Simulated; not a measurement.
# GeSiY2Au2, PBE: a self-consistent calculation at fixed positions

Program: an electronic-structure code (development build), plane waves with its own PAW datasets. The cell is a crystal's, with a point defect. It was generated, and needn't be a real material.

## Input

Lengths are in Å, energies in eV and positions fractional. Keys for the starting density, mixing and convergence are left out.

```yaml
crystal:
  lattice:
    - [4.271551, 0.0089, 0.048435]
    - [-2.128068, 3.731135, -0.015745]
    - [0.085236, 0.017216, 7.563011]
  atoms:
    - { symbol: Ge, position: [0.336903, 0.683528, 0.769981] }
    - { symbol: Si, position: [0.677858, 0.28438, 0.290051] }
    - { symbol: "Y", position: [0.026984, 0.9995, 0.995067] }
    - { symbol: "Y", position: [0.036644, 0.998714, 0.47978] }
    - { symbol: Au, position: [0.335475, 0.655153, 0.236359] }
    - { symbol: Au, position: [0.669142, 0.324813, 0.726584] }
kpoints:
  mp_grid: { grid: [5, 5, 3], shift: [0.5, 0.0, 0.0] }
magnetization:
  spin_polarized: false
scf:
  occupations: { method: fermi_dirac }
  lower_state_search: "off"
hamiltonian:
  pseudopotentials: { kind: paw }
  xc: pbe
basis:
  ecutwfc: 420
```

## Result

- Free energy: -38931.3626 eV per cell, -6488.5604 eV per atom (its zero depends on the PAW datasets)
- Energy extrapolated to zero smearing: -38931.3339 eV per cell
- Valence electrons: 78
- k-points at the start of the run: 38
- Spin: not polarised

Electrons near each atom are the smooth valence density's integral over a sphere (radii in Å: Ge 1.40, Si 1.40, Y 1.40, Au 1.40). The spheres may overlap, only waves up to 11 Å⁻¹ are summed, and the values aren't ionic charges.

| Atom | Electrons |
|---|---|
| Ge 1 | 13.27 |
| Si 2 | 3.62 |
| Y 3 | 8.85 |
| Y 4 | 8.95 |
| Au 5 | 18.12 |
| Au 6 | 18.12 |

Long-wave Fourier components of the smooth valence density, as its integral over the cell times exp(-iG·r), in electrons:

| h k l | d, Å | Re | Im |
|---|---|---|---|
| 0 0 1 | 7.561 | -0.20 | 8.72 |
| 0 0 2 | 3.781 | -26.0 | -0.64 |
| 0 1 0 | 3.736 | -5.69 | 7.33 |
| 1 0 0 | 3.714 | -7.40 | -10.1 |
| 1 -1 0 | 3.701 | -8.38 | 6.16 |
| 1 0 1 | 3.363 | -12.2 | -8.62 |
| 0 1 1 | 3.355 | 10.9 | 1.14 |
| 1 -1 1 | 3.347 | 12.9 | -2.70 |
| 0 1 -1 | 3.343 | -11.3 | 7.15 |
| 1 0 -1 | 3.305 | 12.0 | 1.18 |
| 1 -1 -1 | 3.302 | -12.3 | 11.1 |
| 1 0 2 | 2.679 | 26.7 | 7.65 |
| 1 -1 2 | 2.668 | 21.8 | -7.37 |
| 0 1 2 | 2.663 | 19.8 | -4.13 |

This state isn't known to be the ground state.
